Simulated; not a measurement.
# Yb2I2O4H4, PBE: a self-consistent calculation at fixed positions

Program: an electronic-structure code (development build), plane waves with its own PAW datasets. The cell is a known structure type with other elements put in, then strained and with its atoms displaced. It was generated, and needn't be a real material.

## Input

Lengths are in Å, energies in eV and positions fractional. Keys for the starting density, mixing and convergence are left out.

```yaml
crystal:
  lattice:
    - [6.675095, -0.023438, 0.027056]
    - [-0.013387, 3.83548, -0.032232]
    - [-1.849809, -0.051059, 6.885339]
  atoms:
    - { symbol: Yb, position: [0.277014, 0.248691, 0.104986] }
    - { symbol: Yb, position: [0.721341, 0.747583, 0.897224] }
    - { symbol: I, position: [0.231107, 0.759676, 0.424862] }
    - { symbol: I, position: [0.774879, 0.256249, 0.572972] }
    - { symbol: O, position: [0.104564, 0.752684, 0.903363] }
    - { symbol: O, position: [0.895141, 0.253855, 0.091226] }
    - { symbol: H, position: [0.133054, 0.749164, 0.766616] }
    - { symbol: H, position: [0.871112, 0.247451, 0.235558] }
    - { symbol: O, position: [0.538298, 0.749779, 0.155956] }
    - { symbol: O, position: [0.460881, 0.252559, 0.84173] }
    - { symbol: H, position: [0.645157, 0.75217, 0.302078] }
    - { symbol: H, position: [0.352698, 0.251995, 0.698801] }
kpoints:
  mp_grid: { grid: [3, 5, 3], shift: [0.0, 0.5, 0.0] }
magnetization:
  spin_polarized: false
scf:
  occupations: { method: fermi_dirac }
  lower_state_search: "off"
hamiltonian:
  pseudopotentials: { kind: paw }
  xc: pbe
basis:
  ecutwfc: 420
```

## Result

- Free energy: -44957.1005 eV per cell, -3746.4250 eV per atom (its zero depends on the PAW datasets)
- Energy extrapolated to zero smearing: -44956.8164 eV per cell
- Valence electrons: 110
- k-points at the start of the run: 23
- Spin: not polarised

Electrons near each atom are the smooth valence density's integral over a sphere (radii in Å: Yb 1.40, I 1.40, O 0.95, H 0.66). The spheres may overlap, only waves up to 11 Å⁻¹ are summed, and the values aren't ionic charges.

| Atom | Electrons |
|---|---|
| Yb 1 | 21.82 |
| Yb 2 | 21.82 |
| I 3 | 15.14 |
| I 4 | 15.13 |
| O 5 | 5.75 |
| O 6 | 5.72 |
| H 7 | 0.89 |
| H 8 | 0.81 |
| O 9 | 5.69 |
| O 10 | 5.70 |
| H 11 | 0.78 |
| H 12 | 0.80 |

Long-wave Fourier components of the smooth valence density, as its integral over the cell times exp(-iG·r), in electrons:

| h k l | d, Å | Re | Im |
|---|---|---|---|
| 0 0 1 | 6.892 | 23.1 | -0.21 |
| 1 0 0 | 6.453 | -5.33 | -0.16 |
| 1 0 -1 | 5.458 | 21.7 | -0.03 |
| 1 0 1 | 4.205 | -33.3 | 0.36 |
| 0 0 2 | 3.446 | 20.5 | 0.16 |
| 1 0 -2 | 3.425 | 14.8 | 1.20 |
| 0 1 -1 | 3.375 | 8.16 | 0.92 |
| 0 1 1 | 3.328 | -8.90 | -0.52 |
| 1 -1 0 | 3.313 | 8.86 | -0.98 |
| 1 1 0 | 3.281 | -8.68 | -2.15 |
| 2 0 -1 | 3.260 | -6.16 | -1.46 |
| 2 0 0 | 3.227 | -42.3 | 0.48 |
| 1 1 -1 | 3.144 | -32.7 | 0.39 |
| 1 -1 -1 | 3.132 | 32.8 | 0.43 |

This state isn't known to be the ground state.
